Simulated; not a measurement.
# Si7Hf4, a composed functional: a self-consistent calculation at fixed positions

Program: an electronic-structure code (development build), plane waves with its own PAW datasets. The cell is a crystal's, with a point defect. It was generated, and needn't be a real material.

## Input

Lengths are in Å, energies in eV and positions fractional. Keys for the starting density, mixing and convergence are left out.

```yaml
crystal:
  lattice:
    - [3.670718, -0.077066, 0.009372]
    - [1.988252, -7.209798, -0.00415]
    - [-0.018585, -0.008832, -7.131973]
  atoms:
    - { symbol: Si, position: [0.430866, 0.106771, 0.385673] }
    - { symbol: Si, position: [0.412963, 0.117512, 0.906401] }
    - { symbol: Si, position: [0.553288, 0.864877, 0.123258] }
    - { symbol: Si, position: [0.555393, 0.880796, 0.643924] }
    - { symbol: Hf, position: [0.061343, 0.760452, 0.36925] }
    - { symbol: Hf, position: [0.01398, 0.816781, 0.86589] }
    - { symbol: Hf, position: [0.850917, 0.25604, 0.106022] }
    - { symbol: Hf, position: [0.853053, 0.22382, 0.585901] }
    - { symbol: Si, position: [0.814874, 0.46511, 0.837099] }
    - { symbol: Si, position: [0.268488, 0.526706, 0.121642] }
    - { symbol: Si, position: [0.243255, 0.52649, 0.628131] }
kpoints:
  mp_grid: { grid: [5, 3, 3], shift: [0.5, 0.5, 0.5] }
magnetization:
  spin_polarized: false
scf:
  occupations: { method: fermi_dirac }
  lower_state_search: "off"
hamiltonian:
  pseudopotentials: { kind: paw }
  xc: { exchange: rpw86, correlation: lda }
basis:
  ecutwfc: 420
```

## Result

- Free energy: -68136.1710 eV per cell, -6194.1974 eV per atom (its zero depends on the PAW datasets)
- Energy extrapolated to zero smearing: -68136.0885 eV per cell
- Valence electrons: 132
- k-points at the start of the run: 23
- Spin: not polarised

Electrons near each atom are the smooth valence density's integral over a sphere (radii in Å: Si 1.40, Hf 1.40). The spheres may overlap, only waves up to 11 Å⁻¹ are summed, and the values aren't ionic charges.

| Atom | Electrons |
|---|---|
| Si 1 | 3.80 |
| Si 2 | 3.80 |
| Si 3 | 3.79 |
| Si 4 | 3.92 |
| Hf 5 | 24.27 |
| Hf 6 | 24.49 |
| Hf 7 | 24.33 |
| Hf 8 | 24.23 |
| Si 9 | 3.79 |
| Si 10 | 3.61 |
| Si 11 | 3.74 |

Long-wave Fourier components of the smooth valence density, as its integral over the cell times exp(-iG·r), in electrons:

| h k l | d, Å | Re | Im |
|---|---|---|---|
| 0 1 0 | 7.167 | 14.2 | -0.95 |
| 0 0 1 | 7.132 | 0.28 | 0.65 |
| 0 1 1 | 5.062 | -1.08 | 5.40 |
| 0 1 -1 | 5.048 | 1.03 | -6.35 |
| 1 1 0 | 3.590 | 44.1 | 14.4 |
| 0 2 0 | 3.583 | -64.6 | 11.8 |
| 0 0 2 | 3.566 | 9.88 | 0.67 |
| 1 0 0 | 3.518 | 54.3 | 19.6 |
| 1 1 -1 | 3.213 | -0.85 | -3.09 |
| 0 2 1 | 3.205 | -0.36 | 21.6 |
| 1 1 1 | 3.201 | -3.66 | -3.31 |
| 0 2 -1 | 3.198 | 10.3 | 6.37 |
| 0 1 2 | 3.196 | -62.3 | -8.33 |
| 0 1 -2 | 3.189 | 64.8 | -24.9 |

This state isn't known to be the ground state.
